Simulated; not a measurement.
# RhTl3, LDA with spin-orbit coupling: a self-consistent calculation at fixed positions

Program: an electronic-structure code (development build), plane waves with its own PAW datasets. The cell is a known structure type with other elements put in, at an estimated volume. It was generated, and needn't be a real material.

## Input

Lengths are in Å, energies in eV and positions fractional. Keys for the starting density, mixing and convergence are left out.

```yaml
crystal:
  lattice:
    - [4.504532, 0.0, 0.0]
    - [0.0, 4.504532, 0.0]
    - [0.0, 0.0, 4.504532]
  atoms:
    - { symbol: Rh, position: [0.0, 0.0, 0.0] }
    - { symbol: Tl, position: [0.0, 0.5, 0.5] }
    - { symbol: Tl, position: [0.5, 0.0, 0.5] }
    - { symbol: Tl, position: [0.5, 0.5, 0.0] }
kpoints:
  mp_grid: { grid: [4, 4, 4], shift: [0.5, 0.5, 0.5] }
magnetization:
  noncollinear: true
  spin_orbit: true
scf:
  occupations: { method: fermi_dirac }
hamiltonian:
  pseudopotentials: { kind: paw_fr }
  xc: lda
basis:
  ecutwfc: 420
```

## Result

- Free energy: -39821.0071 eV per cell, -9955.2518 eV per atom (its zero depends on the PAW datasets)
- Energy extrapolated to zero smearing: -39820.9475 eV per cell
- Valence electrons: 56
- k-points at the start of the run: 4
- Spin: spinor wavefunctions, with every site's spin moment under 0.01 μB

Electrons near each atom are the smooth valence density's integral over a sphere (radii in Å: Rh 1.40, Tl 1.40). The spheres may overlap, only waves up to 11 Å⁻¹ are summed, and the values aren't ionic charges.

| Atom | Electrons |
|---|---|
| Rh 1 | 15.92 |
| Tl 2 | 11.33 |
| Tl 3 | 11.33 |
| Tl 4 | 11.33 |

Long-wave Fourier components of the smooth valence density, as its integral over the cell times exp(-iG·r), in electrons:

| h k l | d, Å | Re | Im |
|---|---|---|---|
| 0 0 1 | 4.505 | 4.21 | 0.00 |
| 0 1 0 | 4.505 | 4.21 | 0.00 |
| 1 0 0 | 4.505 | 4.21 | 0.00 |
| 0 1 1 | 3.185 | 3.89 | 0.00 |
| 0 1 -1 | 3.185 | 3.89 | 0.00 |
| 1 0 1 | 3.185 | 3.89 | 0.00 |
| 1 0 -1 | 3.185 | 3.89 | 0.00 |
| 1 1 0 | 3.185 | 3.89 | 0.00 |
| 1 -1 0 | 3.185 | 3.89 | 0.00 |
| 1 1 1 | 2.601 | 26.7 | 0.00 |
| 1 1 -1 | 2.601 | 26.7 | 0.00 |
| 1 -1 1 | 2.601 | 26.7 | 0.00 |
| 1 -1 -1 | 2.601 | 26.7 | 0.00 |
| 0 0 2 | 2.252 | 22.0 | 0.00 |

This state isn't known to be the ground state.
